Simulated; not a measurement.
# F8Cd4Sn2, PBE: a self-consistent calculation at fixed positions

Program: an electronic-structure code (development build), plane waves with its own PAW datasets. The cell is a known structure type with other elements put in, then strained and with its atoms displaced. It was generated, and needn't be a real material.

## Input

Lengths are in Å, energies in eV and positions fractional. Keys for the starting density, mixing and convergence are left out.

```yaml
crystal:
  lattice:
    - [5.870686, -0.022357, -0.087565]
    - [-0.039861, 10.289622, 0.02166]
    - [-0.050414, 0.006994, 3.278891]
  atoms:
    - { symbol: F, position: [0.377584, 0.315103, 0.958154] }
    - { symbol: F, position: [0.635568, 0.711982, 0.035944] }
    - { symbol: F, position: [0.860451, 0.189044, 0.003766] }
    - { symbol: F, position: [0.153412, 0.806599, 0.067931] }
    - { symbol: Cd, position: [0.999004, 0.303374, 0.576385] }
    - { symbol: Cd, position: [0.921499, 0.678834, 0.500032] }
    - { symbol: Cd, position: [0.600355, 0.169621, 0.551013] }
    - { symbol: Cd, position: [0.395869, 0.823856, 0.498794] }
    - { symbol: Sn, position: [0.990784, 0.034865, 0.004108] }
    - { symbol: Sn, position: [0.474585, 0.500795, 0.020292] }
    - { symbol: F, position: [0.214895, 0.055012, 0.489385] }
    - { symbol: F, position: [0.739434, 0.95319, 0.512076] }
    - { symbol: F, position: [0.708947, 0.436516, 0.557983] }
    - { symbol: F, position: [0.302198, 0.561401, 0.532452] }
kpoints:
  mp_grid: { grid: [3, 2, 6], shift: [0.0, 0.0, 0.0] }
magnetization:
  spin_polarized: false
scf:
  occupations: { method: fermi_dirac }
  lower_state_search: "off"
hamiltonian:
  pseudopotentials: { kind: paw }
  xc: pbe
basis:
  ecutwfc: 420
```

## Result

- Free energy: -51524.3679 eV per cell, -3680.3120 eV per atom (its zero depends on the PAW datasets)
- Energy extrapolated to zero smearing: -51524.3103 eV per cell
- Valence electrons: 164
- k-points at the start of the run: 20
- Spin: not polarised

Electrons near each atom are the smooth valence density's integral over a sphere (radii in Å: F 0.96, Cd 1.40, Sn 1.40). The spheres may overlap, only waves up to 11 Å⁻¹ are summed, and the values aren't ionic charges.

| Atom | Electrons |
|---|---|
| F 1 | 6.74 |
| F 2 | 6.70 |
| F 3 | 6.99 |
| F 4 | 6.74 |
| Cd 5 | 18.93 |
| Cd 6 | 18.62 |
| Cd 7 | 18.82 |
| Cd 8 | 18.74 |
| Sn 9 | 12.96 |
| Sn 10 | 12.61 |
| F 11 | 6.76 |
| F 12 | 6.70 |
| F 13 | 6.75 |
| F 14 | 6.81 |

Long-wave Fourier components of the smooth valence density, as its integral over the cell times exp(-iG·r), in electrons:

| h k l | d, Å | Re | Im |
|---|---|---|---|
| 0 1 0 | 10.289 | 3.86 | -3.19 |
| 1 0 0 | 5.869 | 1.21 | 7.33 |
| 0 2 0 | 5.145 | -22.3 | -7.19 |
| 1 -1 0 | 5.114 | -5.45 | 5.82 |
| 1 1 0 | 5.081 | 19.3 | -6.08 |
| 1 -2 0 | 3.883 | -25.6 | 1.66 |
| 1 2 0 | 3.854 | 9.38 | -11.7 |
| 0 3 0 | 3.430 | -3.00 | -5.91 |
| 0 0 1 | 3.278 | -37.5 | 10.5 |
| 0 1 1 | 3.127 | 11.6 | -6.24 |
| 0 1 -1 | 3.119 | -17.4 | -0.12 |
| 1 -3 0 | 2.971 | 47.0 | 7.58 |
| 1 3 0 | 2.951 | 49.0 | 8.52 |
| 2 0 0 | 2.934 | 21.0 | 12.6 |

This state isn't known to be the ground state.
